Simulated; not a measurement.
# O6Sc2Pt2, r2SCAN: a self-consistent calculation at fixed positions

Program: an electronic-structure code (development build), plane waves with its own PAW datasets. The cell is a known structure type with other elements put in, at an estimated volume, with no exact symmetry. It was generated, and needn't be a real material.

## Input

Lengths are in Å, energies in eV and positions fractional. Keys for the starting density, mixing and convergence are left out.

```yaml
crystal:
  lattice:
    - [3.12114426, -0.03226519, -0.02412097]
    - [1.61177219, -4.9135055, -0.00245048]
    - [0.05673394, 0.01424487, -7.25419657]
  atoms:
    - { symbol: O, position: [0.930927, 0.196751, 0.729303] }
    - { symbol: O, position: [0.08973, 0.866311, 0.23682] }
    - { symbol: Sc, position: [0.216131, 0.489956, 0.7471] }
    - { symbol: Sc, position: [0.741948, 0.491251, 0.254952] }
    - { symbol: O, position: [0.634603, 0.741876, 0.951854] }
    - { symbol: O, position: [0.336349, 0.251519, 0.458482] }
    - { symbol: O, position: [0.350374, 0.244076, 0.05414] }
    - { symbol: O, position: [0.679863, 0.753047, 0.54209] }
    - { symbol: Pt, position: [0.974253, 0.984018, 0.00016] }
    - { symbol: Pt, position: [0.971645, 0.011229, 0.503535] }
kpoints:
  mp_grid: { grid: [6, 4, 3], shift: [0.0, 0.0, 0.0] }
magnetization:
  spin_polarized: false
scf:
  occupations: { method: tetrahedron }
  lower_state_search: "off"
hamiltonian:
  pseudopotentials: { kind: paw }
  xc: r2scan
basis:
  ecutwfc: 500
```

## Result

- Free energy: -32765.6389 eV per cell, -3276.5639 eV per atom (its zero depends on the PAW datasets)
- Valence electrons: 94
- k-points at the start of the run: 38
- Spin: not polarised

Electrons near each atom are the smooth valence density's integral over a sphere (radii in Å: O 0.95, Sc 1.40, Pt 1.40). The spheres may overlap, only waves up to 11 Å⁻¹ are summed, and the values aren't ionic charges.

| Atom | Electrons |
|---|---|
| O 1 | 5.84 |
| O 2 | 5.84 |
| Sc 3 | 9.63 |
| Sc 4 | 9.35 |
| O 5 | 5.77 |
| O 6 | 5.79 |
| O 7 | 5.72 |
| O 8 | 5.78 |
| Pt 9 | 17.78 |
| Pt 10 | 17.94 |

Long-wave Fourier components of the smooth valence density, as its integral over the cell times exp(-iG·r), in electrons:

| h k l | d, Å | Re | Im |
|---|---|---|---|
| 0 0 1 | 7.253 | -0.95 | 0.13 |
| 0 1 0 | 4.897 | 17.4 | -1.66 |
| 0 1 -1 | 4.066 | -2.56 | 4.88 |
| 0 1 1 | 4.051 | 3.13 | 1.69 |
| 0 0 2 | 3.627 | 17.2 | -2.78 |
| 1 1 0 | 2.991 | 12.5 | 1.60 |
| 1 0 0 | 2.955 | 19.9 | 3.11 |
| 0 1 -2 | 2.920 | 30.0 | 3.75 |
| 0 1 2 | 2.909 | 27.2 | 0.25 |
| 1 1 1 | 2.779 | -3.78 | -1.94 |
| 1 0 1 | 2.752 | 1.97 | 1.06 |
| 1 1 -1 | 2.752 | 5.17 | 3.91 |
| 1 0 -1 | 2.722 | -4.64 | -3.12 |
| 0 2 0 | 2.448 | 8.61 | 2.75 |

This state isn't known to be the ground state.
